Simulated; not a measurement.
# Cr2O6Ca4, PBE: a self-consistent calculation at fixed positions

Program: an electronic-structure code (development build), plane waves with its own PAW datasets. The cell is a known structure type with other elements put in, at an estimated volume. It was generated, and needn't be a real material.

## Input

Lengths are in Å, energies in eV and positions fractional. Keys for the starting density, mixing and convergence are left out.

```yaml
crystal:
  lattice:
    - [2.4075551, 2.27024166, 0.0]
    - [4.81511021, -4.54048331, 0.0]
    - [1.52940188, 0.0, -10.69262656]
  atoms:
    - { symbol: Cr, position: [0.702, 0.351, 0.495], spin: 3.0 }
    - { symbol: Cr, position: [0.702, 0.851, 0.495], spin: 3.0 }
    - { symbol: O, position: [0.183, 0.0915, 0.503] }
    - { symbol: O, position: [0.183, 0.5915, 0.503] }
    - { symbol: O, position: [0.837, 0.4185, 0.323] }
    - { symbol: O, position: [0.837, 0.9185, 0.323] }
    - { symbol: Ca, position: [0.312, 0.156, 0.273] }
    - { symbol: Ca, position: [0.312, 0.656, 0.273] }
    - { symbol: Ca, position: [0.182, 0.091, 0.719] }
    - { symbol: Ca, position: [0.182, 0.591, 0.719] }
    - { symbol: O, position: [0.718, 0.359, 0.662] }
    - { symbol: O, position: [0.718, 0.859, 0.662] }
kpoints:
  mp_grid: { grid: [6, 3, 2], shift: [0.5, 0.5, 0.0] }
magnetization:
  spin_polarized: true
scf:
  occupations: { method: fermi_dirac }
hamiltonian:
  pseudopotentials: { kind: paw }
  xc: pbe
basis:
  ecutwfc: 420
```

## Result

- Free energy: -17437.2793 eV per cell, -1453.1066 eV per atom (its zero depends on the PAW datasets)
- Energy extrapolated to zero smearing: -17437.2212 eV per cell
- Valence electrons: 104
- k-points at the start of the run: 18
- Spin: collinear
- Total spin moment of the cell: about 6.8 μB

Electrons near each atom are the smooth valence density's integral over a sphere (radii in Å: Cr 1.40, O 0.95, Ca 1.40). The spheres may overlap, only waves up to 11 Å⁻¹ are summed, and the values aren't ionic charges. The spin moments are the program's own, from other spheres that don't overlap.

| Atom | Electrons | Spin moment, μB |
|---|---|---|
| Cr 1 | 13.77 | 2.44 |
| Cr 2 | 13.77 | 2.44 |
| O 3 | 5.59 | -0.04 |
| O 4 | 5.59 | -0.04 |
| O 5 | 5.72 | 0.03 |
| O 6 | 5.72 | 0.03 |
| Ca 7 | 8.59 | 0.01 |
| Ca 8 | 8.59 | 0.01 |
| Ca 9 | 8.59 | 0.02 |
| Ca 10 | 8.59 | 0.02 |
| O 11 | 5.74 | 0.03 |
| O 12 | 5.74 | 0.03 |

Long-wave Fourier components of the smooth valence density, as its integral over the cell times exp(-iG·r), in electrons:

| h k l | d, Å | Re | Im |
|---|---|---|---|
| 0 0 1 | 10.693 | -56.5 | -1.32 |
| 0 0 2 | 5.346 | -6.43 | -1.53 |
| 0 0 3 | 3.564 | 2.69 | 2.47 |
| 0 2 0 | 3.288 | 1.57 | 5.62 |
| 1 0 0 | 3.288 | 1.57 | 5.62 |
| 0 2 1 | 3.232 | 0.27 | -11.2 |
| 1 0 1 | 3.232 | 0.26 | -11.2 |
| 1 0 -1 | 3.060 | 0.57 | -17.5 |
| 0 2 -1 | 3.060 | 0.57 | -17.5 |
| 0 2 2 | 2.931 | -4.60 | 21.6 |
| 1 0 2 | 2.931 | -4.60 | 21.6 |
| 1 0 -2 | 2.686 | -3.38 | 16.8 |
| 0 2 -2 | 2.686 | -3.38 | 16.8 |
| 0 0 4 | 2.673 | 34.3 | 1.83 |

This state isn't known to be the ground state.
